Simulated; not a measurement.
# Rb2Cu2O6, PBEsol +U: a self-consistent calculation at fixed positions

Program: an electronic-structure code (development build), plane waves with its own PAW datasets. The cell is a known structure type with other elements put in, at an estimated volume. It was generated, and needn't be a real material.

## Input

Lengths are in Å, energies in eV and positions fractional. Keys for the starting density, mixing and convergence are left out.

```yaml
crystal:
  lattice:
    - [4.12494291, 4.12494291, 0.0]
    - [0.0, 4.12494291, 4.12494291]
    - [4.12494291, 0.0, 4.12494291]
  symmetry: { detect: false, time_reversal: true }
  atoms:
    - { symbol: Rb, position: [0.0, 0.0, 0.0] }
    - { symbol: Rb, position: [0.5, 0.5, 0.5] }
    - { symbol: Cu, position: [0.25, 0.25, 0.25], spin: 1.0 }
    - { symbol: Cu, position: [0.75, 0.75, 0.75], spin: 1.0 }
    - { symbol: O, position: [0.0, 0.5, 0.0] }
    - { symbol: O, position: [0.5, 0.0, 0.5] }
    - { symbol: O, position: [0.0, 0.0, 0.5] }
    - { symbol: O, position: [0.5, 0.5, 0.0] }
    - { symbol: O, position: [0.0, 0.5, 0.5] }
    - { symbol: O, position: [0.5, 0.0, 0.0] }
kpoints:
  mp_grid: { grid: [4, 4, 4], shift: [0.0, 0.0, 0.0] }
magnetization:
  spin_polarized: true
scf:
  occupations: { method: gaussian, width: 0.0359 }
  lower_state_search: standard
hamiltonian:
  pseudopotentials: { kind: paw }
  xc: pbesol
  hubbard:
    projectors: all-electron-ortho-atomic
    sites: [{ species: Cu, l: d, u_eff: 3.02 }]
basis:
  ecutwfc: 420
```

## Result

- Free energy: -22961.5216 eV per cell, -2296.1522 eV per atom (its zero depends on the PAW datasets)
- Energy extrapolated to zero smearing: -22961.5182 eV per cell
- Valence electrons: 92
- k-points at the start of the run: 36
- Spin: collinear
- Total spin moment of the cell: about -5.7 μB

Electrons near each atom are the smooth valence density's integral over a sphere (radii in Å: Rb 1.40, Cu 1.40, O 0.95). The spheres may overlap, only waves up to 11 Å⁻¹ are summed, and the values aren't ionic charges. The spin moments are the program's own, from other spheres that don't overlap.

| Atom | Electrons | Spin moment, μB |
|---|---|---|
| Rb 1 | 7.52 | -0.01 |
| Rb 2 | 7.52 | -0.01 |
| Cu 3 | 18.75 | -0.30 |
| Cu 4 | 18.75 | -0.30 |
| O 5 | 5.35 | -0.77 |
| O 6 | 5.35 | -0.77 |
| O 7 | 5.35 | -0.77 |
| O 8 | 5.35 | -0.77 |
| O 9 | 5.35 | -0.77 |
| O 10 | 5.35 | -0.77 |

Long-wave Fourier components of the smooth valence density, as its integral over the cell times exp(-iG·r), in electrons:

| h k l | d, Å | Re | Im |
|---|---|---|---|
| 0 1 1 | 4.125 | -30.8 | 0.00 |
| 1 0 1 | 4.125 | -30.8 | 0.00 |
| 1 1 0 | 4.125 | -30.8 | 0.00 |
| 0 1 -1 | 2.917 | 27.9 | 0.00 |
| 1 0 -1 | 2.917 | 27.9 | 0.00 |
| 1 1 2 | 2.917 | 27.9 | 0.00 |
| 1 2 1 | 2.917 | 27.9 | 0.00 |
| 1 -1 0 | 2.917 | 27.9 | 0.00 |
| 2 1 1 | 2.917 | 27.9 | 0.00 |
| 0 0 2 | 2.381 | 1.63 | 0.00 |
| 0 2 0 | 2.381 | 1.63 | 0.00 |
| 2 0 0 | 2.381 | 1.63 | 0.00 |
| 2 2 2 | 2.381 | 1.63 | 0.00 |
| 0 2 2 | 2.062 | 45.4 | 0.00 |

This state isn't known to be the ground state.
